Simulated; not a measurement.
# O7SrAl2B2, r2SCAN: a self-consistent calculation at fixed positions

Program: an electronic-structure code (development build), plane waves with its own PAW datasets. The cell is strained, with displaced atoms. It was generated, and needn't be a real material.

## Input

Lengths are in Å, energies in eV and positions fractional. Keys for the starting density, mixing and convergence are left out.

```yaml
crystal:
  lattice:
    - [2.463996, 4.302968, 0.025369]
    - [-2.501725, 4.324751, 0.006687]
    - [0.042973, -2.845792, 8.092324]
  atoms:
    - { symbol: O, position: [0.511694, 0.508412, 0.493935] }
    - { symbol: O, position: [0.304878, 0.94527, 0.790899] }
    - { symbol: O, position: [0.485693, 0.325105, 0.803467] }
    - { symbol: O, position: [0.94777, 0.529238, 0.78997] }
    - { symbol: O, position: [0.484166, 0.050422, 0.216964] }
    - { symbol: O, position: [0.028307, 0.695731, 0.206968] }
    - { symbol: O, position: [0.675432, 0.468471, 0.208929] }
    - { symbol: Sr, position: [0.006079, 0.001441, 0.001617] }
    - { symbol: Al, position: [0.582759, 0.589444, 0.703433] }
    - { symbol: Al, position: [0.460594, 0.414009, 0.310471] }
    - { symbol: B, position: [0.715563, 0.740812, 0.204952] }
    - { symbol: B, position: [0.22854, 0.302528, 0.794857] }
kpoints:
  mp_grid: { grid: [4, 4, 3], shift: [0.0, 0.0, 0.0] }
magnetization:
  spin_polarized: false
scf:
  occupations: { method: cold, width: 0.0192 }
  lower_state_search: "off"
hamiltonian:
  pseudopotentials: { kind: paw }
  xc: r2scan
basis:
  ecutwfc: 500
```

## Result

- Free energy: -8944.7635 eV per cell, -745.3970 eV per atom (its zero depends on the PAW datasets)
- Energy extrapolated to zero smearing: -8944.7635 eV per cell
- Valence electrons: 64
- k-points at the start of the run: 26
- Spin: not polarised

Electrons near each atom are the smooth valence density's integral over a sphere (radii in Å: O 0.95, Sr 1.40, Al 1.40, B 1.15). The spheres may overlap, only waves up to 11 Å⁻¹ are summed, and the values aren't ionic charges.

| Atom | Electrons |
|---|---|
| O 1 | 6.00 |
| O 2 | 5.84 |
| O 3 | 5.95 |
| O 4 | 6.11 |
| O 5 | 5.98 |
| O 6 | 5.84 |
| O 7 | 5.91 |
| Sr 8 | 7.99 |
| Al 9 | 4.46 |
| Al 10 | 5.35 |
| B 11 | 4.60 |
| B 12 | 5.31 |

Long-wave Fourier components of the smooth valence density, as its integral over the cell times exp(-iG·r), in electrons:

| h k l | d, Å | Re | Im |
|---|---|---|---|
| 0 0 1 | 8.103 | 11.7 | -0.48 |
| 0 1 0 | 4.251 | -6.07 | 0.70 |
| 1 1 -1 | 4.242 | -5.70 | 2.05 |
| 1 0 0 | 4.229 | -5.71 | -0.17 |
| 1 1 0 | 4.075 | 3.63 | -0.18 |
| 0 1 -1 | 4.074 | 4.43 | 0.48 |
| 0 0 2 | 4.051 | -20.1 | 1.41 |
| 1 0 -1 | 4.030 | 1.66 | -2.12 |
| 1 0 1 | 3.520 | 18.3 | 0.40 |
| 0 1 1 | 3.516 | 14.9 | -1.23 |
| 1 1 -2 | 3.505 | 17.5 | -1.14 |
| 1 1 1 | 3.239 | 1.55 | 0.14 |
| 0 1 -2 | 3.234 | 0.16 | 0.41 |
| 1 0 -2 | 3.199 | -0.38 | 1.85 |

This state isn't known to be the ground state.
